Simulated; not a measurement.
# CoMo, a composed functional: a self-consistent calculation at fixed positions

Program: an electronic-structure code (development build), plane waves with its own PAW datasets. The system is an isolated atom, molecule or cluster in a periodic box.

## Input

Lengths are in Å, energies in eV and positions fractional. Keys for the starting density, mixing and convergence are left out.

```yaml
crystal:
  lattice:
    - [12.069449, 0.0, 0.0]
    - [0.0, 9.923407, 0.0]
    - [0.0, 0.0, 13.202008]
  atoms:
    - { symbol: Co, position: [0.332159, 0.209678, 0.937651] }
    - { symbol: Mo, position: [0.492775, 0.132528, 0.786791] }
kpoints:
  mp_grid: { grid: [1, 1, 1], shift: [0.0, 0.0, 0.0] }
magnetization:
  spin_polarized: false
scf:
  occupations: { method: fermi_dirac }
  lower_state_search: "off"
hamiltonian:
  pseudopotentials: { kind: paw }
  xc:
    exchange: { pbe: { weight: 1.0, kappa: 0.754, mu: 0.2215 } }
    correlation: pbesol
basis:
  ecutwfc: 420
```

## Result

- Free energy: -10082.1809 eV per cell, -5041.0905 eV per atom (its zero depends on the PAW datasets)
- Energy extrapolated to zero smearing: -10081.7908 eV per cell
- Valence electrons: 31
- k-points at the start of the run: 1
- Spin: not polarised

Electrons near each atom are the smooth valence density's integral over a sphere (radii in Å: Co 1.39, Mo 1.40). The spheres may overlap, only waves up to 11 Å⁻¹ are summed, and the values aren't ionic charges.

| Atom | Electrons |
|---|---|
| Co 1 | 15.85 |
| Mo 2 | 12.10 |

Long-wave Fourier components of the smooth valence density, as its integral over the cell times exp(-iG·r), in electrons:

| h k l | d, Å | Re | Im |
|---|---|---|---|
| 0 0 1 | 13.202 | 18.6 | 19.5 |
| 1 0 0 | 12.069 | -21.6 | -15.1 |
| 0 1 0 | 9.923 | 12.9 | -25.6 |
| 1 0 1 | 8.908 | -4.39 | -28.8 |
| 1 0 -1 | 8.908 | -16.7 | 2.40 |
| 0 1 1 | 7.932 | 20.9 | -6.83 |
| 0 1 -1 | 7.932 | -9.33 | -26.3 |
| 1 1 0 | 7.665 | -24.3 | 13.0 |
| 1 -1 0 | 7.665 | 3.59 | -21.0 |
| 1 1 1 | 6.629 | -25.9 | -8.35 |
| 1 1 -1 | 6.629 | -6.19 | 20.0 |
| 1 -1 1 | 6.629 | 21.9 | -15.4 |
| 1 -1 -1 | 6.629 | -4.78 | -9.40 |
| 0 0 2 | 6.601 | 0.36 | 16.8 |

This state isn't known to be the ground state.
